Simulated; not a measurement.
# Sb4Pr4Ir2P2, r2SCAN: a self-consistent calculation at fixed positions

Program: an electronic-structure code (development build), plane waves with its own PAW datasets. The cell is a stack of two films. It was generated, and needn't be a real material.

## Input

Lengths are in Å, energies in eV and positions fractional. Keys for the starting density, mixing and convergence are left out.

```yaml
crystal:
  lattice:
    - [3.91435, -0.046012, 0.059838]
    - [1.997023, -3.607894, 0.000384]
    - [0.338016, 0.192647, 23.236475]
  atoms:
    - { symbol: Sb, position: [0.891078, 0.921033, 0.139784] }
    - { symbol: Sb, position: [0.219541, 0.258951, 0.333314] }
    - { symbol: Sb, position: [0.570221, 0.582201, 0.525117] }
    - { symbol: Sb, position: [0.89652, 0.926568, 0.711591] }
    - { symbol: Pr, position: [0.244894, 0.236285, 0.04731] }
    - { symbol: Pr, position: [0.579923, 0.568321, 0.235798] }
    - { symbol: Pr, position: [0.909616, 0.925623, 0.428706] }
    - { symbol: Pr, position: [0.230355, 0.243947, 0.616339] }
    - { symbol: Ir, position: [0.816933, 0.664665, 0.809035] }
    - { symbol: Ir, position: [0.161089, 0.006384, 0.915547] }
    - { symbol: P, position: [0.20288, 0.976134, 0.834753] }
    - { symbol: P, position: [0.459865, 0.339764, 0.945024] }
kpoints:
  mp_grid: { grid: [5, 5, 1], shift: [0.5, 0.5, 0.5] }
magnetization:
  spin_polarized: false
scf:
  occupations: { method: gaussian, width: 0.0468 }
  lower_state_search: standard
hamiltonian:
  pseudopotentials: { kind: paw }
  xc: r2scan
total_charge: -1
basis:
  ecutwfc: 500
```

## Result

- Free energy: -79195.3006 eV per cell, -6599.6084 eV per atom (its zero depends on the PAW datasets)
- Energy extrapolated to zero smearing: -79195.2540 eV per cell
- Valence electrons: 157
- k-points at the start of the run: 13
- Spin: not polarised

Electrons near each atom are the smooth valence density's integral over a sphere (radii in Å: Sb 1.40, Pr 1.40, Ir 1.40, P 1.39). The spheres may overlap, only waves up to 11 Å⁻¹ are summed, and the values aren't ionic charges.

| Atom | Electrons |
|---|---|
| Sb 1 | 13.29 |
| Sb 2 | 13.27 |
| Sb 3 | 13.30 |
| Sb 4 | 13.17 |
| Pr 5 | 10.51 |
| Pr 6 | 10.42 |
| Pr 7 | 10.42 |
| Pr 8 | 10.45 |
| Ir 9 | 16.14 |
| Ir 10 | 16.62 |
| P 11 | 6.33 |
| P 12 | 4.86 |

Long-wave Fourier components of the smooth valence density, as its integral over the cell times exp(-iG·r), in electrons:

| h k l | d, Å | Re | Im |
|---|---|---|---|
| 0 0 1 | 23.226 | 3.92 | 9.10 |
| 0 0 2 | 11.613 | -4.66 | 8.02 |
| 0 0 3 | 7.742 | -9.78 | 2.13 |
| 0 0 4 | 5.806 | -7.32 | -3.28 |
| 0 0 5 | 4.645 | -9.50 | 9.25 |
| 0 0 6 | 3.871 | 0.94 | 0.40 |
| 0 1 0 | 3.584 | 16.1 | 4.12 |
| 0 1 -1 | 3.551 | 26.7 | -7.00 |
| 0 1 1 | 3.533 | 2.49 | 6.03 |
| 1 1 0 | 3.468 | -5.82 | -3.79 |
| 0 1 -2 | 3.441 | 0.93 | -13.0 |
| 1 1 1 | 3.439 | 1.86 | -4.52 |
| 1 1 -1 | 3.421 | -5.04 | 2.73 |
| 0 1 2 | 3.408 | -0.12 | -9.43 |

This state isn't known to be the ground state.
